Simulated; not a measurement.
# Ru2As2Ag, PBE: a self-consistent calculation at fixed positions

Program: an electronic-structure code (development build), plane waves with its own PAW datasets. The cell is a known structure type with other elements put in, then strained and with its atoms displaced. It was generated, and needn't be a real material.

## Input

Lengths are in Å, energies in eV and positions fractional. Keys for the starting density, mixing and convergence are left out.

```yaml
crystal:
  lattice:
    - [4.225913, 0.145823, -0.098805]
    - [-1.98667, 3.540629, 0.084433]
    - [-0.158415, 0.064854, 6.618758]
  atoms:
    - { symbol: Ru, position: [0.308155, 0.645732, 0.372729] }
    - { symbol: Ru, position: [0.656231, 0.322189, 0.619325] }
    - { symbol: As, position: [0.361861, 0.678086, 0.756171] }
    - { symbol: As, position: [0.639704, 0.306259, 0.223475] }
    - { symbol: Ag, position: [0.028837, 0.00328, 0.018636] }
kpoints:
  mp_grid: { grid: [5, 5, 3], shift: [0.5, 0.0, 0.0] }
magnetization:
  spin_polarized: false
scf:
  occupations: { method: fermi_dirac }
  lower_state_search: "off"
hamiltonian:
  pseudopotentials: { kind: paw }
  xc: pbe
basis:
  ecutwfc: 420
```

## Result

- Free energy: -29058.7985 eV per cell, -5811.7597 eV per atom (its zero depends on the PAW datasets)
- Energy extrapolated to zero smearing: -29058.7255 eV per cell
- Valence electrons: 81
- k-points at the start of the run: 38
- Spin: not polarised

Electrons near each atom are the smooth valence density's integral over a sphere (radii in Å: Ru 1.40, As 1.40, Ag 1.40). The spheres may overlap, only waves up to 11 Å⁻¹ are summed, and the values aren't ionic charges.

| Atom | Electrons |
|---|---|
| Ru 1 | 14.97 |
| Ru 2 | 14.98 |
| As 3 | 14.13 |
| As 4 | 14.10 |
| Ag 5 | 17.94 |

Long-wave Fourier components of the smooth valence density, as its integral over the cell times exp(-iG·r), in electrons:

| h k l | d, Å | Re | Im |
|---|---|---|---|
| 0 0 1 | 6.612 | -0.49 | -2.35 |
| 1 0 0 | 3.755 | -10.9 | -3.72 |
| 0 1 0 | 3.606 | -6.21 | -1.90 |
| 1 -1 0 | 3.533 | -7.40 | -1.83 |
| 1 0 -1 | 3.311 | 15.7 | 2.08 |
| 0 0 2 | 3.306 | -7.06 | -5.77 |
| 1 0 1 | 3.222 | 21.3 | -3.87 |
| 0 1 1 | 3.196 | 12.9 | -1.59 |
| 1 -1 -1 | 3.184 | 25.7 | -2.56 |
| 0 1 -1 | 3.137 | 26.6 | 0.66 |
| 1 -1 1 | 3.051 | 12.3 | -3.02 |
| 1 0 -2 | 2.521 | 4.89 | -1.44 |
| 1 -1 -2 | 2.478 | 34.6 | -1.67 |
| 0 1 2 | 2.464 | 0.41 | -4.14 |

This state isn't known to be the ground state.
